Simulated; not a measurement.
# B6Th, a composed functional: a self-consistent calculation at fixed positions

Program: an electronic-structure code (development build), plane waves with its own PAW datasets. The cell is strained, with displaced atoms. It was generated, and needn't be a real material.

## Input

Lengths are in Å, energies in eV and positions fractional. Keys for the starting density, mixing and convergence are left out.

```yaml
crystal:
  lattice:
    - [4.1505, -0.0799, -0.041651]
    - [-0.0799, 4.143695, 0.022907]
    - [-0.041651, 0.022907, 4.111428]
  atoms:
    - { symbol: B, position: [0.199593, 0.500554, 0.495165] }
    - { symbol: B, position: [0.507327, 0.199518, 0.50553] }
    - { symbol: B, position: [0.793444, 0.498899, 0.496013] }
    - { symbol: B, position: [0.491488, 0.796052, 0.493434] }
    - { symbol: B, position: [0.509988, 0.493807, 0.203535] }
    - { symbol: B, position: [0.502607, 0.491714, 0.802653] }
    - { symbol: Th, position: [0.006631, 0.004528, 0.002203] }
kpoints:
  mp_grid: { grid: [4, 4, 5], shift: [0.5, 0.5, 0.0] }
magnetization:
  spin_polarized: false
scf:
  occupations: { method: fermi_dirac }
  lower_state_search: "off"
hamiltonian:
  pseudopotentials: { kind: paw }
  xc: { exchange: { slater: 0.74, pbe: 0.26 }, correlation: lyp }
basis:
  ecutwfc: 420
```

## Result

- Free energy: -13761.6857 eV per cell, -1965.9551 eV per atom (its zero depends on the PAW datasets)
- Energy extrapolated to zero smearing: -13761.6451 eV per cell
- Valence electrons: 30
- k-points at the start of the run: 40
- Spin: not polarised

Electrons near each atom are the smooth valence density's integral over a sphere (radii in Å: B 1.15, Th 1.40). The spheres may overlap, only waves up to 11 Å⁻¹ are summed, and the values aren't ionic charges.

| Atom | Electrons |
|---|---|
| B 1 | 3.57 |
| B 2 | 3.65 |
| B 3 | 3.69 |
| B 4 | 3.61 |
| B 5 | 3.71 |
| B 6 | 3.61 |
| Th 7 | 8.53 |

Long-wave Fourier components of the smooth valence density, as its integral over the cell times exp(-iG·r), in electrons:

| h k l | d, Å | Re | Im |
|---|---|---|---|
| 1 0 0 | 4.148 | -0.61 | -0.09 |
| 0 1 0 | 4.141 | -0.58 | -0.36 |
| 0 0 1 | 4.111 | -0.54 | -0.25 |
| 1 -1 0 | 2.988 | 4.77 | -0.32 |
| 1 0 -1 | 2.949 | 4.71 | -0.09 |
| 0 1 1 | 2.933 | 4.81 | -0.10 |
| 0 1 -1 | 2.902 | 4.45 | -0.21 |
| 1 0 1 | 2.891 | 4.60 | -0.17 |
| 1 1 0 | 2.876 | 4.66 | -0.28 |
| 1 -1 -1 | 2.443 | 4.24 | -0.03 |
| 1 -1 1 | 2.392 | 4.04 | -0.09 |
| 1 1 -1 | 2.364 | 3.75 | -0.07 |
| 1 1 1 | 2.349 | 3.41 | -0.14 |
| 2 0 0 | 2.074 | 2.76 | -0.25 |

This state isn't known to be the ground state.
